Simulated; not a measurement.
# Nd2Mn4Si4, r2SCAN: a self-consistent calculation at fixed positions

Program: an electronic-structure code (development build), plane waves with its own PAW datasets. The cell matches entry 1539058 of the Crystallography Open Database, at 1.043 times its volume per atom.

## Input

Lengths are in Å, energies in eV and positions fractional. Keys for the starting density, mixing and convergence are left out.

```yaml
crystal:
  lattice:
    - [0.0, 0.0, 10.70221896]
    - [-4.06810086, 4.06810086, 0.0]
    - [2.03405043, 2.03405043, -5.35110948]
  atoms:
    - { symbol: Nd, position: [0.0, 0.0, 0.0], spin: 3.0 }
    - { symbol: Nd, position: [0.5, 0.5, 0.0], spin: -3.0 }
    - { symbol: Mn, position: [0.0, 0.75, 0.5], spin: 4.5 }
    - { symbol: Mn, position: [0.5, 0.25, 0.5], spin: -4.5 }
    - { symbol: Mn, position: [0.0, 0.25, 0.5], spin: 4.5 }
    - { symbol: Mn, position: [0.5, 0.75, 0.5], spin: -4.5 }
    - { symbol: Si, position: [0.378, 0.0, 0.0] }
    - { symbol: Si, position: [0.878, 0.5, 0.0] }
    - { symbol: Si, position: [0.122, 0.5, 0.0] }
    - { symbol: Si, position: [0.622, 0.0, 0.0] }
kpoints:
  mp_grid: { grid: [4, 3, 6], shift: [0.5, 0.0, 0.0] }
magnetization:
  spin_polarized: true
scf:
  occupations: { method: methfessel_paxton, width: 0.0529 }
hamiltonian:
  pseudopotentials: { kind: paw }
  xc: r2scan
basis:
  ecutwfc: 500
```

## Result

- Free energy: -32868.9452 eV per cell, -3286.8945 eV per atom (its zero depends on the PAW datasets)
- Energy extrapolated to zero smearing: -32868.9448 eV per cell
- Valence electrons: 104
- k-points at the start of the run: 36 (the crystal's symmetry wasn't imposed)
- Spin: collinear
- Total spin moment of the cell: about 6.7 μB

Electrons near each atom are the smooth valence density's integral over a sphere (radii in Å: Nd 1.40, Mn 1.40, Si 1.40). The spheres may overlap, only waves up to 11 Å⁻¹ are summed, and the values aren't ionic charges. The spin moments are the program's own, from other spheres that don't overlap.

| Atom | Electrons | Spin moment, μB |
|---|---|---|
| Nd 1 | 11.53 | 3.23 |
| Nd 2 | 11.53 | 3.23 |
| Mn 3 | 14.51 | 3.34 |
| Mn 4 | 14.51 | 3.34 |
| Mn 5 | 14.51 | -3.36 |
| Mn 6 | 14.51 | -3.36 |
| Si 7 | 3.63 | -0.01 |
| Si 8 | 3.63 | -0.01 |
| Si 9 | 3.62 | -0.01 |
| Si 10 | 3.62 | -0.01 |

Long-wave Fourier components of the smooth valence density, as its integral over the cell times exp(-iG·r), in electrons:

| h k l | d, Å | Re | Im |
|---|---|---|---|
| 2 0 -1 | 5.351 | -31.0 | -0.01 |
| 1 1 0 | 3.803 | 11.5 | 0.00 |
| 1 1 -1 | 3.803 | 11.5 | 0.00 |
| 1 -1 0 | 3.803 | 11.5 | 0.00 |
| 1 -1 -1 | 3.803 | 11.5 | -0.01 |
| 0 0 1 | 2.877 | -24.3 | 0.01 |
| 0 2 0 | 2.877 | -24.3 | 0.01 |
| 3 1 -2 | 2.682 | 13.4 | 0.00 |
| 3 1 -1 | 2.682 | 13.3 | -0.02 |
| 3 -1 -2 | 2.682 | 13.3 | -0.03 |
| 3 -1 -1 | 2.682 | 13.4 | -0.01 |
| 4 0 -2 | 2.676 | 46.3 | -0.02 |
| 2 0 0 | 2.534 | 47.2 | 0.01 |
| 2 0 -2 | 2.534 | 47.2 | 0.00 |

This state isn't known to be the ground state. An open f shell has many self-consistent states, and a run often ends in a higher one.
